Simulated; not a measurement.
# Cu2Ag2S2, a composed functional: a self-consistent calculation at fixed positions

Program: an electronic-structure code (development build), plane waves with its own PAW datasets. The cell matches entry 9011275 of the Crystallography Open Database, at 0.961 times its volume per atom.

## Input

Lengths are in Å, energies in eV and positions fractional. Keys for the starting density, mixing and convergence are left out.

```yaml
crystal:
  lattice:
    - [2.00265206, 3.26473236, 0.0]
    - [2.00265206, -3.26473236, 0.0]
    - [0.0, 0.0, -7.86160578]
  atoms:
    - { symbol: Cu, position: [0.4328, 0.5672, 0.7514], spin: 1.0 }
    - { symbol: Cu, position: [0.5672, 0.4328, 0.2514], spin: 1.0 }
    - { symbol: Ag, position: [0.995, 0.005, 0.5], spin: 0.0 }
    - { symbol: Ag, position: [0.005, 0.995, 0.0], spin: 0.0 }
    - { symbol: S, position: [0.7859, 0.2141, 0.7516], spin: 0.0 }
    - { symbol: S, position: [0.2141, 0.7859, 0.2516], spin: 0.0 }
kpoints:
  mp_grid: { grid: [3, 3, 1], shift: [0, 0, 0] }
magnetization:
  spin_polarized: true
scf:
  occupations: { method: fermi_dirac }
hamiltonian:
  pseudopotentials: { kind: paw }
  xc: { preset: r2scan0, exx: 0.231 }
basis:
  ecutwfc: 500
```

## Result

The hybrid ran on the mesh above. Its free energy and density were then corrected to a 5×5×3 mesh, by adding the change that an r2SCAN run showed between the two meshes.

- Free energy: -30277.9002 eV per cell, -5046.3167 eV per atom (its zero depends on the PAW datasets)
- Valence electrons: 88
- k-points at the start of the run: 4
- Spin: collinear, with every site's spin moment under 0.01 μB

Electrons near each atom are the smooth valence density's integral over a sphere (radii in Å: Cu 1.40, Ag 1.40, S 1.32). The spheres may overlap, only waves up to 11 Å⁻¹ are summed, and the values aren't ionic charges.

| Atom | Electrons |
|---|---|
| Cu 1 | 18.86 |
| Cu 2 | 18.86 |
| Ag 3 | 18.09 |
| Ag 4 | 18.09 |
| S 5 | 5.64 |
| S 6 | 5.64 |

Long-wave Fourier components of the smooth valence density, as the integral over the cell of the density times exp(-iG·r), in electrons:

| h k l | d, Å | Re | Im |
|---|---|---|---|
| 0 0 2 | 3.931 | -10.2 | 0.71 |
| 1 0 0 | 3.414 | 0.84 | 0.00 |
| 0 1 0 | 3.414 | 0.84 | 0.00 |
| 1 -1 0 | 3.265 | 41.4 | 0.00 |
| 1 0 1 | 3.132 | 6.73 | -0.87 |
| 1 0 -1 | 3.132 | -6.73 | -0.87 |
| 0 1 1 | 3.132 | -6.73 | 0.87 |
| 0 1 -1 | 3.132 | 6.73 | 0.87 |
| 1 -1 1 | 3.015 | -24.2 | -1.38 |
| 1 -1 -1 | 3.015 | 24.2 | -1.38 |
| 1 0 2 | 2.578 | 46.4 | -0.42 |
| 1 0 -2 | 2.578 | 46.4 | 0.42 |
| 0 1 2 | 2.578 | 46.4 | -0.42 |
| 0 1 -2 | 2.578 | 46.4 | 0.42 |

This state isn't known to be the ground state.
